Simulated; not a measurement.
# Nd3Sb4Au4, a composed functional: a self-consistent calculation at fixed positions

Program: an electronic-structure code (development build), plane waves with its own PAW datasets. The cell is a crystal's, with a point defect. It was generated, and needn't be a real material.

## Input

Lengths are in Å, energies in eV and positions fractional. Keys for the starting density, mixing and convergence are left out.

```yaml
crystal:
  lattice:
    - [2.27081, 3.90669, 0.027936]
    - [-4.501257, -0.023309, 0.034587]
    - [-0.124434, 0.187896, 16.257223]
  atoms:
    - { symbol: Nd, position: [0.01062, 0.020248, 0.009475] }
    - { symbol: Sb, position: [0.673658, 0.328881, 0.101766] }
    - { symbol: Sb, position: [0.343922, 0.643269, 0.609144] }
    - { symbol: Sb, position: [0.619963, 0.3169, 0.394639] }
    - { symbol: Sb, position: [0.350133, 0.67002, 0.898481] }
    - { symbol: Au, position: [0.59495, 0.31296, 0.656731] }
    - { symbol: Au, position: [0.279074, 0.652741, 0.155519] }
    - { symbol: Au, position: [0.676956, 0.278202, 0.830952] }
    - { symbol: Au, position: [0.402132, 0.679136, 0.336171] }
    - { symbol: Nd, position: [0.053291, 0.012402, 0.250588] }
    - { symbol: Nd, position: [0.959225, 0.976077, 0.745258] }
kpoints:
  mp_grid: { grid: [5, 5, 2], shift: [0.0, 0.0, 0.5] }
magnetization:
  spin_polarized: false
scf:
  occupations: { method: fermi_dirac }
  lower_state_search: "off"
hamiltonian:
  pseudopotentials: { kind: paw }
  xc:
    exchange: { pbe: { weight: 1.0, kappa: 1.063, mu: 0.2727 } }
    correlation: { pbe: { weight: 1.0, beta: 0.0437 } }
basis:
  ecutwfc: 420
```

## Result

- Free energy: -101451.8170 eV per cell, -9222.8925 eV per atom (its zero depends on the PAW datasets)
- Energy extrapolated to zero smearing: -101451.0069 eV per cell
- Valence electrons: 178
- k-points at the start of the run: 25
- Spin: not polarised

Electrons near each atom are the smooth valence density's integral over a sphere (radii in Å: Nd 1.40, Sb 1.40, Au 1.40). The spheres may overlap, only waves up to 11 Å⁻¹ are summed, and the values aren't ionic charges.

| Atom | Electrons |
|---|---|
| Nd 1 | 11.65 |
| Sb 2 | 13.43 |
| Sb 3 | 13.25 |
| Sb 4 | 13.18 |
| Sb 5 | 13.30 |
| Au 6 | 18.13 |
| Au 7 | 18.10 |
| Au 8 | 18.06 |
| Au 9 | 18.09 |
| Nd 10 | 11.64 |
| Nd 11 | 11.66 |

Long-wave Fourier components of the smooth valence density, as its integral over the cell times exp(-iG·r), in electrons:

| h k l | d, Å | Re | Im |
|---|---|---|---|
| 0 0 1 | 16.253 | 13.3 | -0.17 |
| 0 0 2 | 8.126 | -29.4 | -4.28 |
| 0 0 3 | 5.418 | 14.1 | -4.19 |
| 0 0 4 | 4.063 | -46.3 | -4.73 |
| 1 -1 0 | 3.915 | -18.4 | 1.94 |
| 1 0 0 | 3.894 | -32.1 | -3.41 |
| 0 1 0 | 3.879 | -17.8 | -4.52 |
| 1 -1 -1 | 3.808 | -15.4 | 4.59 |
| 1 0 1 | 3.807 | -2.43 | -3.88 |
| 1 -1 1 | 3.804 | 8.97 | 1.92 |
| 0 1 1 | 3.795 | 27.5 | 3.42 |
| 1 0 -1 | 3.767 | 37.3 | 2.60 |
| 0 1 -1 | 3.752 | -9.97 | -2.62 |
| 1 0 2 | 3.544 | -6.87 | -6.78 |

This state isn't known to be the ground state.
